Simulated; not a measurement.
# Cl6Ir2, a composed functional: a self-consistent calculation at fixed positions

Program: an electronic-structure code (development build), plane waves with its own PAW datasets. The cell is a known structure type with other elements put in, then strained and with its atoms displaced. It was generated, and needn't be a real material.

## Input

Lengths are in Å, energies in eV and positions fractional. Keys for the starting density, mixing and convergence are left out.

```yaml
crystal:
  lattice:
    - [3.001321, 5.189334, -0.001647]
    - [2.999355, -5.188198, 0.003414]
    - [1.998269, 0.003177, -5.742736]
  atoms:
    - { symbol: Cl, position: [0.191451, 0.213101, 0.784575] }
    - { symbol: Cl, position: [0.767438, 0.757418, 0.219334] }
    - { symbol: Cl, position: [0.418214, 0.107474, 0.230945] }
    - { symbol: Cl, position: [0.912014, 0.559591, 0.742729] }
    - { symbol: Cl, position: [0.540563, 0.937331, 0.778207] }
    - { symbol: Cl, position: [0.04683, 0.417759, 0.186033] }
    - { symbol: Ir, position: [0.166511, 0.815249, 0.979828] }
    - { symbol: Ir, position: [0.75525, 0.112982, 0.036743] }
kpoints:
  mp_grid: { grid: [4, 4, 3], shift: [0.5, 0.5, 0.5] }
magnetization:
  spin_polarized: false
scf:
  occupations: { method: gaussian, width: 0.0758 }
  lower_state_search: "off"
hamiltonian:
  pseudopotentials: { kind: paw }
  xc: { exchange: pbe, correlation: pbe }
basis:
  ecutwfc: 420
```

## Result

- Free energy: -30348.7871 eV per cell, -3793.5984 eV per atom (its zero depends on the PAW datasets)
- Energy extrapolated to zero smearing: -30348.7871 eV per cell
- Valence electrons: 76
- k-points at the start of the run: 24
- Spin: not polarised

Electrons near each atom are the smooth valence density's integral over a sphere (radii in Å: Cl 1.28, Ir 1.40). The spheres may overlap, only waves up to 11 Å⁻¹ are summed, and the values aren't ionic charges.

| Atom | Electrons |
|---|---|
| Cl 1 | 6.23 |
| Cl 2 | 6.33 |
| Cl 3 | 6.38 |
| Cl 4 | 6.17 |
| Cl 5 | 6.66 |
| Cl 6 | 6.51 |
| Ir 7 | 16.39 |
| Ir 8 | 16.34 |

Long-wave Fourier components of the smooth valence density, as its integral over the cell times exp(-iG·r), in electrons:

| h k l | d, Å | Re | Im |
|---|---|---|---|
| 0 0 1 | 5.743 | 34.3 | -1.08 |
| 1 -1 0 | 5.189 | -19.4 | -2.11 |
| 1 0 0 | 4.974 | 9.63 | 2.09 |
| 0 1 0 | 4.974 | 16.7 | 1.78 |
| 1 0 1 | 4.449 | 13.9 | 2.05 |
| 0 1 1 | 4.446 | 11.9 | 1.68 |
| 1 -1 1 | 3.852 | -12.2 | 0.16 |
| 1 -1 -1 | 3.848 | -16.7 | 1.96 |
| 0 1 -1 | 3.317 | 14.7 | 2.66 |
| 1 0 -1 | 3.316 | 1.14 | -0.51 |
| 1 1 1 | 2.955 | 17.5 | 7.50 |
| 2 -1 0 | 2.953 | -15.4 | -3.99 |
| 1 -2 0 | 2.953 | -17.9 | 3.56 |
| 1 0 2 | 2.872 | 11.8 | -1.52 |

This state isn't known to be the ground state.
